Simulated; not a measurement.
# NiAgO2, r2SCAN: a self-consistent calculation at fixed positions

Program: an electronic-structure code (development build), plane waves with its own PAW datasets. The cell is strained, with displaced atoms. It was generated, and needn't be a real material.

## Input

Lengths are in Å, energies in eV and positions fractional. Keys for the starting density, mixing and convergence are left out.

```yaml
crystal:
  lattice:
    - [2.958446, -0.067142, -0.000376]
    - [-1.537369, 2.636484, -0.103114]
    - [0.037981, -1.983796, 6.267969]
  atoms:
    - { symbol: Ni, position: [0.514118, 0.997582, 0.497634] }
    - { symbol: Ag, position: [0.998118, 0.009416, 0.000597] }
    - { symbol: O, position: [0.120203, 0.227196, 0.346105] }
    - { symbol: O, position: [0.877659, 0.769593, 0.657573] }
kpoints:
  mp_grid: { grid: [7, 7, 3], shift: [0.5, 0.0, 0.5] }
magnetization:
  spin_polarized: true
scf:
  occupations: { method: fermi_dirac }
hamiltonian:
  pseudopotentials: { kind: paw }
  xc: r2scan
basis:
  ecutwfc: 500
```

## Result

- Free energy: -14584.3061 eV per cell, -3646.0765 eV per atom (its zero depends on the PAW datasets)
- Energy extrapolated to zero smearing: -14584.2816 eV per cell
- Valence electrons: 49
- k-points at the start of the run: 74
- Spin: collinear
- Total spin moment of the cell: about 1.0 μB

Electrons near each atom are the smooth valence density's integral over a sphere (radii in Å: Ni 1.38, Ag 1.40, O 0.95). The spheres may overlap, only waves up to 11 Å⁻¹ are summed, and the values aren't ionic charges. The spin moments are the program's own, from other spheres that don't overlap.

| Atom | Electrons | Spin moment, μB |
|---|---|---|
| Ni 1 | 18.20 | 0.97 |
| Ag 2 | 18.05 | -0.02 |
| O 3 | 5.67 | 0.00 |
| O 4 | 5.65 | -0.01 |

Long-wave Fourier components of the smooth valence density, as its integral over the cell times exp(-iG·r), in electrons:

| h k l | d, Å | Re | Im |
|---|---|---|---|
| 0 0 1 | 6.184 | -5.82 | -0.23 |
| 0 0 2 | 3.092 | 23.1 | 0.38 |
| 0 1 -1 | 2.598 | 4.69 | -0.49 |
| 1 -1 0 | 2.581 | 4.95 | 2.06 |
| 1 -1 1 | 2.546 | 23.9 | -0.37 |
| 1 0 0 | 2.484 | 4.19 | 1.23 |
| 1 0 -1 | 2.458 | 23.9 | -1.05 |
| 0 1 0 | 2.449 | 23.7 | -0.44 |
| 0 1 -2 | 2.345 | 14.9 | -0.93 |
| 1 -1 -1 | 2.245 | 14.4 | -0.69 |
| 1 -1 2 | 2.179 | -7.57 | 1.58 |
| 1 0 1 | 2.177 | 14.0 | -0.72 |
| 1 0 -2 | 2.126 | -7.67 | 1.30 |
| 0 0 3 | 2.062 | 4.31 | -0.79 |

This state isn't known to be the ground state.
